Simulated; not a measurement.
# Be4B2, r2SCAN: a self-consistent calculation at fixed positions

Program: an electronic-structure code (development build), plane waves with its own PAW datasets. The cell is strained, with displaced atoms. It was generated, and needn't be a real material.

## Input

Lengths are in Å, energies in eV and positions fractional. Keys for the starting density, mixing and convergence are left out.

```yaml
crystal:
  lattice:
    - [-2.350702, -0.043101, 2.272676]
    - [2.31657, -0.018089, 2.238545]
    - [0.025012, 4.408558, -0.06119]
  atoms:
    - { symbol: Be, position: [0.972286, 0.534593, 0.18058] }
    - { symbol: Be, position: [0.417219, 0.967859, 0.735108] }
    - { symbol: Be, position: [0.962206, 0.476534, 0.759498] }
    - { symbol: Be, position: [0.504583, 0.063245, 0.240308] }
    - { symbol: B, position: [0.056678, 0.092428, 0.996647] }
    - { symbol: B, position: [0.576258, 0.553194, 0.529837] }
kpoints:
  mp_grid: { grid: [6, 6, 4], shift: [0.0, 0.5, 0.0] }
magnetization:
  spin_polarized: false
scf:
  occupations: { method: gaussian, width: 0.0344 }
  lower_state_search: "off"
hamiltonian:
  pseudopotentials: { kind: paw }
  xc: r2scan
basis:
  ecutwfc: 500
```

## Result

- Free energy: -683.0631 eV per cell, -113.8438 eV per atom (its zero depends on the PAW datasets)
- Energy extrapolated to zero smearing: -683.0626 eV per cell
- Valence electrons: 14
- k-points at the start of the run: 72
- Spin: not polarised

Electrons near each atom are the smooth valence density's integral over a sphere (radii in Å: Be 1.31, B 1.15). The spheres may overlap, only waves up to 11 Å⁻¹ are summed, and the values aren't ionic charges.

| Atom | Electrons |
|---|---|
| Be 1 | 2.79 |
| Be 2 | 2.86 |
| Be 3 | 3.16 |
| Be 4 | 2.56 |
| B 5 | 3.46 |
| B 6 | 3.14 |

Long-wave Fourier components of the smooth valence density, as the integral over the cell of the density times exp(-iG·r), in electrons:

| h k l | d, Å | Re | Im |
|---|---|---|---|
| 0 0 1 | 4.407 | 0.61 | 0.60 |
| 1 0 0 | 3.267 | 0.26 | 0.13 |
| 0 1 0 | 3.219 | -0.22 | -0.51 |
| 1 0 -1 | 2.659 | 2.36 | -0.93 |
| 0 1 -1 | 2.615 | 1.99 | -0.85 |
| 1 0 1 | 2.591 | 2.41 | -1.06 |
| 0 1 1 | 2.585 | 1.53 | -1.33 |
| 1 -1 0 | 2.333 | 0.73 | -0.22 |
| 1 1 0 | 2.255 | 0.23 | -1.67 |
| 0 0 2 | 2.204 | 0.82 | -0.48 |
| 1 -1 -1 | 2.071 | 0.00 | 0.13 |
| 1 -1 1 | 2.053 | -0.04 | 0.31 |
| 1 1 -1 | 2.030 | -0.47 | -0.17 |
| 1 1 1 | 1.986 | 0.17 | -0.06 |

This state isn't known to be the ground state.
